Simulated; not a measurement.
# NbCl3, B3LYP: a self-consistent calculation at fixed positions

Program: an electronic-structure code (development build), plane waves with its own PAW datasets. The cell is a known structure type with other elements put in, at an estimated volume. It was generated, and needn't be a real material.

## Input

Lengths are in Å, energies in eV and positions fractional. Keys for the starting density, mixing and convergence are left out.

```yaml
crystal:
  lattice:
    - [4.858088, 0.0, 0.0]
    - [0.0, 4.858088, 0.0]
    - [0.0, 0.0, 4.858088]
  atoms:
    - { symbol: Nb, position: [0.0, 0.0, 0.0] }
    - { symbol: Cl, position: [0.5, 0.0, 0.0] }
    - { symbol: Cl, position: [0.0, 0.5, 0.0] }
    - { symbol: Cl, position: [0.0, 0.0, 0.5] }
kpoints:
  mp_grid: { grid: [2, 2, 2], shift: [0, 0, 0] }
magnetization:
  spin_polarized: false
scf:
  occupations: { method: fermi_dirac }
hamiltonian:
  pseudopotentials: { kind: paw }
  xc: b3lyp
basis:
  ecutwfc: 420
```

## Result

The hybrid ran on the mesh above. Its free energy and density were then corrected to a 4×4×4 mesh, by adding the change that a BLYP run showed between the two meshes.

- Free energy: -7822.3583 eV per cell, -1955.5896 eV per atom (its zero depends on the PAW datasets)
- Valence electrons: 34
- k-points at the start of the run: 4
- Spin: not polarised

Electrons near each atom are the smooth valence density's integral over a sphere (radii in Å: Nb 1.40, Cl 1.28). The spheres may overlap, only waves up to 11 Å⁻¹ are summed, and the values aren't ionic charges.

| Atom | Electrons |
|---|---|
| Nb 1 | 11.26 |
| Cl 2 | 6.33 |
| Cl 3 | 6.33 |
| Cl 4 | 6.33 |

Long-wave Fourier components of the smooth valence density, as the integral over the cell of the density times exp(-iG·r), in electrons:

| h k l | d, Å | Re | Im |
|---|---|---|---|
| 0 0 1 | 4.858 | 15.0 | 0.00 |
| 0 1 0 | 4.858 | 15.0 | 0.00 |
| 1 0 0 | 4.858 | 15.0 | 0.00 |
| 0 1 1 | 3.435 | 3.44 | 0.00 |
| 0 1 -1 | 3.435 | 3.44 | 0.00 |
| 1 0 1 | 3.435 | 3.44 | 0.00 |
| 1 0 -1 | 3.435 | 3.44 | 0.00 |
| 1 1 0 | 3.435 | 3.44 | 0.00 |
| 1 -1 0 | 3.435 | 3.44 | 0.00 |
| 1 1 1 | 2.805 | -3.28 | 0.00 |
| 1 1 -1 | 2.805 | -3.28 | 0.00 |
| 1 -1 1 | 2.805 | -3.28 | 0.00 |
| 1 -1 -1 | 2.805 | -3.28 | 0.00 |
| 0 0 2 | 2.429 | 12.4 | 0.00 |

This state isn't known to be the ground state.
